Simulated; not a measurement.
# HoBaFe2O5, PBE: a self-consistent calculation at fixed positions

Program: an electronic-structure code (development build), plane waves with its own PAW datasets. The cell is a slab in vacuum. It was generated, and needn't be a real material.

## Input

Lengths are in Å, energies in eV and positions fractional. Keys for the starting density, mixing and convergence are left out.

```yaml
crystal:
  lattice:
    - [3.993106, 0.0, 0.0]
    - [0.002703, 8.653351, 0.0]
    - [0.0, 0.0, 19.85253854]
  atoms:
    - { symbol: Ho, position: [0.979517, 0.373016, 0.51978621] }
    - { symbol: Ba, position: [0.00875, 0.977859, 0.42815683] }
    - { symbol: Fe, position: [0.500631, 0.082317, 0.56819035] }
    - { symbol: Fe, position: [0.544045, 0.66056, 0.46671766] }
    - { symbol: O, position: [0.480006, 0.875559, 0.51756386] }
    - { symbol: O, position: [0.501908, 0.228829, 0.48617668] }
    - { symbol: O, position: [0.50949, 0.536372, 0.55565287] }
    - { symbol: O, position: [0.995165, 0.11849, 0.57184317] }
    - { symbol: O, position: [0.019093, 0.641568, 0.46007352] }
kpoints:
  mp_grid: { grid: [5, 2, 1], shift: [0.5, 0.5, 0.0] }
magnetization:
  spin_polarized: false
scf:
  occupations: { method: fermi_dirac }
  lower_state_search: "off"
hamiltonian:
  pseudopotentials: { kind: paw }
  xc: pbe
efield:
  axis: 3
  dipole_correction: true
  amplitude: -0.004
basis:
  ecutwfc: 420
```

## Result

- Free energy: -29062.0147 eV per cell, -3229.1127 eV per atom (its zero depends on the PAW datasets)
- Energy extrapolated to zero smearing: -29061.4617 eV per cell
- Valence electrons: 93
- k-points at the start of the run: 5
- Spin: not polarised

Electrons near each atom are the smooth valence density's integral over a sphere (radii in Å: Ho 1.40, Ba 1.40, Fe 1.40, O 0.95). The spheres may overlap, only waves up to 11 Å⁻¹ are summed, and the values aren't ionic charges.

| Atom | Electrons |
|---|---|
| Ho 1 | 18.80 |
| Ba 2 | 7.32 |
| Fe 3 | 15.49 |
| Fe 4 | 15.56 |
| O 5 | 5.46 |
| O 6 | 5.53 |
| O 7 | 5.44 |
| O 8 | 5.54 |
| O 9 | 5.52 |

Long-wave Fourier components of the smooth valence density, as its integral over the cell times exp(-iG·r), in electrons:

| h k l | d, Å | Re | Im |
|---|---|---|---|
| 0 0 1 | 19.852 | -87.9 | 5.09 |
| 0 0 2 | 9.926 | 73.9 | -9.33 |
| 0 1 0 | 8.653 | -0.50 | -7.03 |
| 0 1 1 | 7.933 | 11.6 | 9.63 |
| 0 1 -1 | 7.933 | -7.09 | 3.25 |
| 0 0 3 | 6.617 | -54.5 | 11.8 |
| 0 1 2 | 6.523 | -23.7 | -10.8 |
| 0 1 -2 | 6.523 | 10.2 | 1.14 |
| 0 1 3 | 5.257 | 34.1 | 10.6 |
| 0 1 -3 | 5.257 | -9.49 | -5.21 |
| 0 0 4 | 4.963 | 33.9 | -11.9 |
| 0 2 0 | 4.327 | 4.90 | -14.4 |
| 0 1 4 | 4.305 | -40.5 | -9.14 |
| 0 1 -4 | 4.305 | 6.39 | 7.87 |

This state isn't known to be the ground state.
